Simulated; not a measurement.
# TiC, a composed functional: a self-consistent calculation at fixed positions

Program: an electronic-structure code (development build), plane waves with its own PAW datasets. The cell is a known structure type with other elements put in, then strained and with its atoms displaced. It was generated, and needn't be a real material.

## Input

Lengths are in Å, energies in eV and positions fractional. Keys for the starting density, mixing and convergence are left out.

```yaml
crystal:
  lattice:
    - [-0.017434, 2.062668, 2.098805]
    - [2.070143, -0.028384, 2.109755]
    - [2.049447, 2.052922, -0.007688]
  atoms:
    - { symbol: Ti, position: [0.001696, 0.986203, 0.024354] }
    - { symbol: C, position: [0.516609, 0.48021, 0.504958] }
kpoints:
  mp_grid: { grid: [5, 5, 5], shift: [0, 0, 0] }
magnetization:
  spin_polarized: false
scf:
  occupations: { method: fermi_dirac }
hamiltonian:
  pseudopotentials: { kind: paw }
  xc:
    exchange: pbe
    correlation: pbe
    exx: { coeff: 0.188, omega: 0.138 }
basis:
  ecutwfc: 420
```

## Result

The hybrid ran on the mesh above. Its free energy and density were then corrected to a 7×7×7 mesh, by adding the change that a PBE run showed between the two meshes.

- Free energy: -2751.7629 eV per cell, -1375.8815 eV per atom (its zero depends on the PAW datasets)
- Valence electrons: 16
- k-points at the start of the run: 63
- Spin: not polarised

Electrons near each atom are the smooth valence density's integral over a sphere (radii in Å: Ti 1.40, C 1.06). The spheres may overlap, only waves up to 11 Å⁻¹ are summed, and the values aren't ionic charges.

| Atom | Electrons |
|---|---|
| Ti 1 | 11.99 |
| C 2 | 4.13 |

Long-wave Fourier components of the smooth valence density, as its integral over the cell times exp(-iG·r), in electrons:

| h k l | d, Å | Re | Im |
|---|---|---|---|
| 0 1 0 | 2.428 | 4.13 | 0.29 |
| 1 0 0 | 2.411 | 4.13 | 0.13 |
| 0 0 1 | 2.396 | 4.02 | -0.85 |
| 1 1 1 | 2.384 | 4.06 | -0.44 |
| 1 1 0 | 2.108 | 6.53 | 0.41 |
| 1 0 1 | 2.072 | 6.28 | -0.99 |
| 0 1 1 | 2.068 | 6.31 | -0.18 |
| 0 1 -1 | 1.484 | 3.24 | 0.75 |
| 1 2 1 | 1.477 | 3.27 | 0.08 |
| 1 -1 0 | 1.477 | 3.23 | -0.37 |
| 1 0 -1 | 1.475 | 3.24 | 0.37 |
| 2 1 1 | 1.471 | 3.23 | -0.29 |
| 1 1 2 | 1.450 | 3.06 | -0.64 |
| 1 2 0 | 1.273 | 1.80 | 0.30 |

This state isn't known to be the ground state.
